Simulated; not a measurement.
# Sn2NdNi2, PBE: a self-consistent calculation at fixed positions

Program: an electronic-structure code (development build), plane waves with its own PAW datasets. The cell matches entry 1539403 of the Crystallography Open Database, at 1.043 times its volume per atom.

## Input

Lengths are in Å, energies in eV and positions fractional. Keys for the starting density, mixing and convergence are left out.

```yaml
crystal:
  lattice:
    - [0.0, 4.473804, 0.0]
    - [4.473804, 0.0, 0.0]
    - [2.236902, 2.236902, -5.132044]
  atoms:
    - { symbol: Sn, position: [0.38, 0.38, 0.24] }
    - { symbol: Sn, position: [0.62, 0.62, 0.76] }
    - { symbol: Nd, position: [0.0, 0.0, 0.0] }
    - { symbol: Ni, position: [0.75, 0.25, 0.5] }
    - { symbol: Ni, position: [0.25, 0.75, 0.5] }
kpoints:
  mp_grid: { grid: [5, 5, 4], shift: [0.0, 0.0, 0.5] }
magnetization:
  spin_polarized: false
scf:
  occupations: { method: fermi_dirac }
  lower_state_search: "off"
hamiltonian:
  pseudopotentials: { kind: paw }
  xc: pbe
basis:
  ecutwfc: 420
```

## Result

- Free energy: -31058.8094 eV per cell, -6211.7619 eV per atom (its zero depends on the PAW datasets)
- Energy extrapolated to zero smearing: -31058.4558 eV per cell
- Valence electrons: 78
- k-points at the start of the run: 30
- Spin: not polarised

Electrons near each atom are the smooth valence density's integral over a sphere (radii in Å: Sn 1.40, Nd 1.40, Ni 1.38). The spheres may overlap, only waves up to 11 Å⁻¹ are summed, and the values aren't ionic charges.

| Atom | Electrons |
|---|---|
| Sn 1 | 12.59 |
| Sn 2 | 12.59 |
| Nd 3 | 11.43 |
| Ni 4 | 17.54 |
| Ni 5 | 17.54 |

Long-wave Fourier components of the smooth valence density, as its integral over the cell times exp(-iG·r), in electrons:

| h k l | d, Å | Re | Im |
|---|---|---|---|
| 0 0 1 | 5.132 | -20.7 | 0.00 |
| 0 1 0 | 4.101 | -5.93 | 0.00 |
| 0 1 1 | 4.101 | -5.93 | 0.00 |
| 1 0 0 | 4.101 | -5.93 | 0.00 |
| 1 0 1 | 4.101 | -5.93 | 0.00 |
| 1 1 1 | 3.163 | -4.01 | 0.00 |
| 1 -1 0 | 3.163 | -4.01 | 0.00 |
| 0 1 2 | 2.718 | 15.2 | 0.00 |
| 0 1 -1 | 2.718 | 15.2 | 0.00 |
| 1 0 2 | 2.718 | 15.2 | 0.00 |
| 1 0 -1 | 2.718 | 15.2 | 0.00 |
| 1 1 0 | 2.693 | 32.3 | 0.00 |
| 1 1 2 | 2.693 | 32.3 | 0.00 |
| 1 -1 1 | 2.693 | 32.3 | 0.00 |

This state isn't known to be the ground state.
